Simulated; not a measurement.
# Ag6Sb2, a composed functional: a self-consistent calculation at fixed positions

Program: an electronic-structure code (development build), plane waves with its own PAW datasets. The cell is strained, with displaced atoms. It was generated, and needn't be a real material.

## Input

Lengths are in Å, energies in eV and positions fractional. Keys for the starting density, mixing and convergence are left out.

```yaml
crystal:
  lattice:
    - [5.999665, 0.036453, -0.021149]
    - [0.029516, 4.83342, -0.010155]
    - [-0.018501, -0.010972, 5.222627]
  atoms:
    - { symbol: Ag, position: [0.258633, 0.005662, 0.836962] }
    - { symbol: Ag, position: [0.757686, 0.000243, 0.841913] }
    - { symbol: Ag, position: [0.755008, 0.493203, 0.171249] }
    - { symbol: Ag, position: [0.249778, 0.50763, 0.155993] }
    - { symbol: Sb, position: [0.991891, 0.017279, 0.321605] }
    - { symbol: Sb, position: [0.49875, 0.492432, 0.663887] }
    - { symbol: Ag, position: [0.998913, 0.497807, 0.674537] }
    - { symbol: Ag, position: [0.500563, 0.003877, 0.322787] }
kpoints:
  mp_grid: { grid: [3, 4, 4], shift: [0.0, 0.5, 0.5] }
magnetization:
  spin_polarized: false
scf:
  occupations: { method: methfessel_paxton, width: 0.0453 }
  lower_state_search: "off"
hamiltonian:
  pseudopotentials: { kind: paw }
  xc: { exchange: rpbe, correlation: lyp }
basis:
  ecutwfc: 420
```

## Result

- Free energy: -58549.6997 eV per cell, -7318.7125 eV per atom (its zero depends on the PAW datasets)
- Energy extrapolated to zero smearing: -58549.6997 eV per cell
- Valence electrons: 144
- k-points at the start of the run: 24
- Spin: not polarised

Electrons near each atom are the smooth valence density's integral over a sphere (radii in Å: Ag 1.40, Sb 1.40). The spheres may overlap, only waves up to 11 Å⁻¹ are summed, and the values aren't ionic charges.

| Atom | Electrons |
|---|---|
| Ag 1 | 18.09 |
| Ag 2 | 18.10 |
| Ag 3 | 18.11 |
| Ag 4 | 18.09 |
| Sb 5 | 13.16 |
| Sb 6 | 13.14 |
| Ag 7 | 18.09 |
| Ag 8 | 18.10 |

Long-wave Fourier components of the smooth valence density, as its integral over the cell times exp(-iG·r), in electrons:

| h k l | d, Å | Re | Im |
|---|---|---|---|
| 1 0 0 | 5.999 | 0.44 | 0.72 |
| 0 0 1 | 5.223 | 8.04 | -0.95 |
| 0 1 0 | 4.833 | -0.04 | -2.97 |
| 1 0 -1 | 3.953 | -0.64 | -8.19 |
| 1 0 1 | 3.925 | 2.33 | 6.00 |
| 1 1 0 | 3.786 | -7.87 | 0.11 |
| 1 -1 0 | 3.741 | -9.60 | 1.05 |
| 0 1 -1 | 3.554 | 1.76 | -4.26 |
| 0 1 1 | 3.540 | 1.30 | 5.79 |
| 1 1 -1 | 3.077 | 3.90 | 2.72 |
| 1 1 1 | 3.054 | 2.28 | -0.03 |
| 1 -1 -1 | 3.043 | 1.48 | -0.43 |
| 1 -1 1 | 3.040 | 3.24 | 2.49 |
| 2 0 0 | 3.000 | -7.44 | 4.48 |

This state isn't known to be the ground state.
